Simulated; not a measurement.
# F2Ba2O2Pd, r2SCAN: a self-consistent calculation at fixed positions

Program: an electronic-structure code (development build), plane waves with its own PAW datasets. The cell matches entry 7117865 of the Crystallography Open Database, at 1.034 times its volume per atom.

## Input

Lengths are in Å, energies in eV and positions fractional. Keys for the starting density, mixing and convergence are left out.

```yaml
crystal:
  lattice:
    - [0.0, 4.185992, 0.0]
    - [4.185992, 0.0, 0.0]
    - [2.092996, 2.092996, -7.101313]
  atoms:
    - { symbol: F, position: [0.75, 0.25, 0.5] }
    - { symbol: F, position: [0.25, 0.75, 0.5] }
    - { symbol: Ba, position: [0.3652, 0.3652, 0.2696] }
    - { symbol: Ba, position: [0.6348, 0.6348, 0.7304] }
    - { symbol: O, position: [0.5, 0.0, 0.0] }
    - { symbol: O, position: [0.0, 0.5, 0.0] }
    - { symbol: Pd, position: [0.0, 0.0, 0.0] }
kpoints:
  mp_grid: { grid: [5, 5, 3], shift: [0.0, 0.0, 0.0] }
magnetization:
  spin_polarized: false
scf:
  occupations: { method: fermi_dirac }
  lower_state_search: "off"
hamiltonian:
  pseudopotentials: { kind: paw }
  xc: r2scan
total_charge: 2
basis:
  ecutwfc: 500
```

## Result

- Free energy: -21693.5903 eV per cell, -3099.0843 eV per atom (its zero depends on the PAW datasets)
- Energy extrapolated to zero smearing: -21693.4582 eV per cell
- Valence electrons: 62
- k-points at the start of the run: 24
- Spin: not polarised

Electrons near each atom are the smooth valence density's integral over a sphere (radii in Å: F 0.96, Ba 1.40, O 0.95, Pd 1.40). The spheres may overlap, only waves up to 11 Å⁻¹ are summed, and the values aren't ionic charges.

| Atom | Electrons |
|---|---|
| F 1 | 6.62 |
| F 2 | 6.62 |
| Ba 3 | 7.27 |
| Ba 4 | 7.27 |
| O 5 | 5.46 |
| O 6 | 5.46 |
| Pd 7 | 16.93 |

Long-wave Fourier components of the smooth valence density, as its integral over the cell times exp(-iG·r), in electrons:

| h k l | d, Å | Re | Im |
|---|---|---|---|
| 0 0 1 | 7.101 | 12.1 | 0.00 |
| 0 1 0 | 4.015 | 6.61 | 0.00 |
| 0 1 1 | 4.015 | 6.61 | 0.00 |
| 1 0 0 | 4.015 | 6.61 | 0.00 |
| 1 0 1 | 4.015 | 6.61 | 0.00 |
| 0 0 2 | 3.551 | 25.7 | 0.00 |
| 0 1 2 | 3.136 | 17.9 | 0.00 |
| 0 1 -1 | 3.136 | 17.9 | 0.00 |
| 1 0 2 | 3.136 | 17.9 | 0.00 |
| 1 0 -1 | 3.136 | 17.9 | 0.00 |
| 1 1 1 | 2.960 | -1.61 | 0.00 |
| 1 -1 0 | 2.960 | -1.61 | 0.00 |
| 1 1 0 | 2.732 | 12.2 | 0.00 |
| 1 1 2 | 2.732 | 12.2 | 0.00 |

This state isn't known to be the ground state.
